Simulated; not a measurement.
# V2La3N5, r2SCAN: a self-consistent calculation at fixed positions

Program: an electronic-structure code (development build), plane waves with its own PAW datasets. The cell is a crystal's, with a point defect. It was generated, and needn't be a real material.

## Input

Lengths are in Å, energies in eV and positions fractional. Keys for the starting density, mixing and convergence are left out.

```yaml
crystal:
  lattice:
    - [0.016372, 4.197358, -0.012602]
    - [4.104025, 0.016372, 0.031195]
    - [1.981776, 2.138546, -10.511647]
  atoms:
    - { symbol: V, position: [0.389452, 0.404411, 0.197932] }
    - { symbol: V, position: [0.589557, 0.601187, 0.796823] }
    - { symbol: La, position: [0.987038, 0.985978, 0.998188] }
    - { symbol: La, position: [0.803571, 0.809835, 0.363868] }
    - { symbol: La, position: [0.19447, 0.175705, 0.62856] }
    - { symbol: "N", position: [0.307226, 0.290289, 0.388392] }
    - { symbol: "N", position: [0.711995, 0.695289, 0.600439] }
    - { symbol: "N", position: [0.902572, 0.398804, 0.16914] }
    - { symbol: "N", position: [0.07745, 0.59332, 0.825749] }
    - { symbol: "N", position: [0.600077, 0.077048, 0.824215] }
kpoints:
  mp_grid: { grid: [5, 5, 2], shift: [0.5, 0.0, 0.0] }
magnetization:
  spin_polarized: false
scf:
  occupations: { method: fermi_dirac }
  lower_state_search: "off"
hamiltonian:
  pseudopotentials: { kind: paw }
  xc: r2scan
basis:
  ecutwfc: 500
```

## Result

- Free energy: -26563.2082 eV per cell, -2656.3208 eV per atom (its zero depends on the PAW datasets)
- Energy extrapolated to zero smearing: -26563.1005 eV per cell
- Valence electrons: 84
- k-points at the start of the run: 26
- Spin: not polarised

Electrons near each atom are the smooth valence density's integral over a sphere (radii in Å: V 1.40, La 1.40, N 1.02). The spheres may overlap, only waves up to 11 Å⁻¹ are summed, and the values aren't ionic charges.

| Atom | Electrons |
|---|---|
| V 1 | 12.14 |
| V 2 | 12.38 |
| La 3 | 8.11 |
| La 4 | 8.11 |
| La 5 | 8.08 |
| N 6 | 4.71 |
| N 7 | 4.69 |
| N 8 | 4.73 |
| N 9 | 4.73 |
| N 10 | 4.74 |

Long-wave Fourier components of the smooth valence density, as its integral over the cell times exp(-iG·r), in electrons:

| h k l | d, Å | Re | Im |
|---|---|---|---|
| 0 0 1 | 10.520 | 3.29 | 4.09 |
| 0 0 2 | 5.260 | -17.3 | 3.11 |
| 1 0 1 | 4.121 | -3.68 | -1.80 |
| 1 0 0 | 4.111 | -4.54 | 2.47 |
| 0 1 0 | 4.039 | -10.7 | -1.16 |
| 0 1 1 | 4.016 | -12.0 | 2.80 |
| 1 0 2 | 3.611 | 7.54 | -3.16 |
| 1 0 -1 | 3.592 | 8.10 | 3.90 |
| 0 1 -1 | 3.565 | 8.26 | -3.83 |
| 0 1 2 | 3.519 | 7.31 | 4.34 |
| 0 0 3 | 3.507 | -10.0 | -0.54 |
| 1 0 3 | 2.981 | 16.9 | 0.32 |
| 1 0 -2 | 2.963 | 17.6 | 2.25 |
| 0 1 -2 | 2.960 | 23.3 | -1.91 |

This state isn't known to be the ground state.
